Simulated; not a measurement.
# Br2Ti, r2SCAN0: a self-consistent calculation at fixed positions

Program: an electronic-structure code (development build), plane waves with its own PAW datasets. The cell matches entry 1535971 of the Crystallography Open Database, at 1.027 times its volume per atom.

## Input

Lengths are in Å, energies in eV and positions fractional. Keys for the starting density, mixing and convergence are left out.

```yaml
crystal:
  lattice:
    - [3.66112598, 0.0, 0.0]
    - [-1.83056299, 3.17063195, 0.0]
    - [0.0, 0.0, 6.54947089]
  atoms:
    - { symbol: Br, position: [0.3333, 0.6667, 0.25] }
    - { symbol: Br, position: [0.6667, 0.3333, 0.75] }
    - { symbol: Ti, position: [0.0, 0.0, 0.0], spin: 1.0 }
kpoints:
  mp_grid: { grid: [6, 6, 3], shift: [0, 0, 0] }
magnetization:
  spin_polarized: true
scf:
  occupations: { method: gaussian, width: 0.0648 }
hamiltonian:
  pseudopotentials: { kind: paw }
  xc: r2scan0
basis:
  ecutwfc: 500
```

## Result

- Free energy: -8092.4390 eV per cell, -2697.4797 eV per atom (its zero depends on the PAW datasets)
- Energy extrapolated to zero smearing: -8092.4390 eV per cell
- Valence electrons: 26
- k-points at the start of the run: 34
- Spin: collinear
- Total spin moment of the cell: about 2.0 μB

Electrons near each atom are the smooth valence density's integral over a sphere (radii in Å: Br 1.40, Ti 1.40). The spheres may overlap, only waves up to 11 Å⁻¹ are summed, and the values aren't ionic charges. The spin moments are the program's own, from other spheres that don't overlap.

| Atom | Electrons | Spin moment, μB |
|---|---|---|
| Br 1 | 6.20 | 0.01 |
| Br 2 | 6.20 | 0.01 |
| Ti 3 | 10.74 | 1.62 |

Long-wave Fourier components of the smooth valence density, as its integral over the cell times exp(-iG·r), in electrons:

| h k l | d, Å | Re | Im |
|---|---|---|---|
| 0 0 1 | 6.550 | 10.5 | 0.00 |
| 0 0 2 | 3.275 | 1.15 | 0.00 |
| 0 1 0 | 3.171 | 4.42 | 0.00 |
| 1 0 0 | 3.171 | 4.42 | 0.00 |
| 1 -1 0 | 3.171 | 4.42 | 0.00 |
| 0 1 1 | 2.854 | 11.5 | 0.00 |
| 0 1 -1 | 2.854 | 2.51 | 0.00 |
| 1 0 1 | 2.854 | 2.51 | 0.00 |
| 1 0 -1 | 2.854 | 11.5 | 0.00 |
| 1 -1 1 | 2.854 | 11.5 | 0.00 |
| 1 -1 -1 | 2.854 | 2.51 | 0.00 |
| 0 1 2 | 2.278 | 7.23 | 0.00 |
| 0 1 -2 | 2.278 | 7.12 | 0.00 |
| 1 0 2 | 2.278 | 7.12 | 0.00 |

This state isn't known to be the ground state.
